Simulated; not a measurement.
# TbAg2, PBE with spin-orbit coupling: a self-consistent calculation at fixed positions

Program: an electronic-structure code (development build), plane waves with its own PAW datasets. The cell is a known structure type with other elements put in, at an estimated volume. It was generated, and needn't be a real material.

## Input

Lengths are in Å, energies in eV and positions fractional. Keys for the starting density, mixing and convergence are left out.

```yaml
crystal:
  lattice:
    - [3.27971902, 0.0, 0.0]
    - [-1.63986001, 2.84032454, 0.0]
    - [0.0, 0.0, 6.27519593]
  atoms:
    - { symbol: Tb, position: [0.0, 0.0, 0.0], spin: 6, spin_axis: [1.0, 0.0, 0.0] }
    - { symbol: Ag, position: [0.6667, 0.3333, 0.306] }
    - { symbol: Ag, position: [0.3333, 0.6667, 0.694] }
kpoints:
  mp_grid: { grid: [6, 6, 3], shift: [0.0, 0.0, 0.5] }
magnetization:
  noncollinear: true
  spin_orbit: true
scf:
  occupations: { method: gaussian, width: 0.0505 }
hamiltonian:
  pseudopotentials: { kind: paw_fr }
  xc: pbe
basis:
  ecutwfc: 420
```

## Result

- Free energy: -25139.0931 eV per cell, -8379.6977 eV per atom (its zero depends on the PAW datasets)
- Energy extrapolated to zero smearing: -25139.0886 eV per cell
- Valence electrons: 57
- k-points at the start of the run: 56
- Spin: spinor wavefunctions
- Total spin moment of the cell: about (0.0, -5.8, 0.9) μB

Electrons near each atom are the smooth valence density's integral over a sphere (radii in Å: Tb 1.40, Ag 1.40). The spheres may overlap, only waves up to 11 Å⁻¹ are summed, and the values aren't ionic charges. The spin moments are the program's own, under a smooth weight round each atom that overlaps its neighbours', so an atom can show some of a neighbour's spin and they needn't add up to the total.

| Atom | Electrons | Spin moment (x, y, z), μB |
|---|---|---|
| Tb 1 | 17.21 | -0.04, -5.50, 0.85 |
| Ag 2 | 18.21 | 0.00, -0.02, 0.00 |
| Ag 3 | 18.21 | 0.00, -0.02, 0.00 |

Long-wave Fourier components of the smooth valence density, as its integral over the cell times exp(-iG·r), in electrons:

| h k l | d, Å | Re | Im |
|---|---|---|---|
| 0 0 1 | 6.275 | 4.77 | 0.00 |
| 0 0 2 | 3.138 | -8.01 | 0.00 |
| 0 1 0 | 2.840 | -1.04 | 0.00 |
| 1 -1 0 | 2.840 | -1.06 | 0.00 |
| 1 0 0 | 2.840 | -1.05 | 0.00 |
| 0 1 1 | 2.588 | -4.20 | 0.00 |
| 0 1 -1 | 2.588 | 32.1 | 0.00 |
| 1 -1 1 | 2.588 | -4.19 | 0.00 |
| 1 -1 -1 | 2.588 | 32.1 | 0.00 |
| 1 0 1 | 2.588 | 32.1 | 0.00 |
| 1 0 -1 | 2.588 | -4.20 | 0.00 |
| 0 1 2 | 2.106 | 24.8 | 0.00 |
| 0 1 -2 | 2.106 | 5.12 | 0.00 |
| 1 -1 2 | 2.106 | 24.9 | 0.00 |

This state isn't known to be the ground state. An open f shell has many self-consistent states, and a run often ends in a higher one.
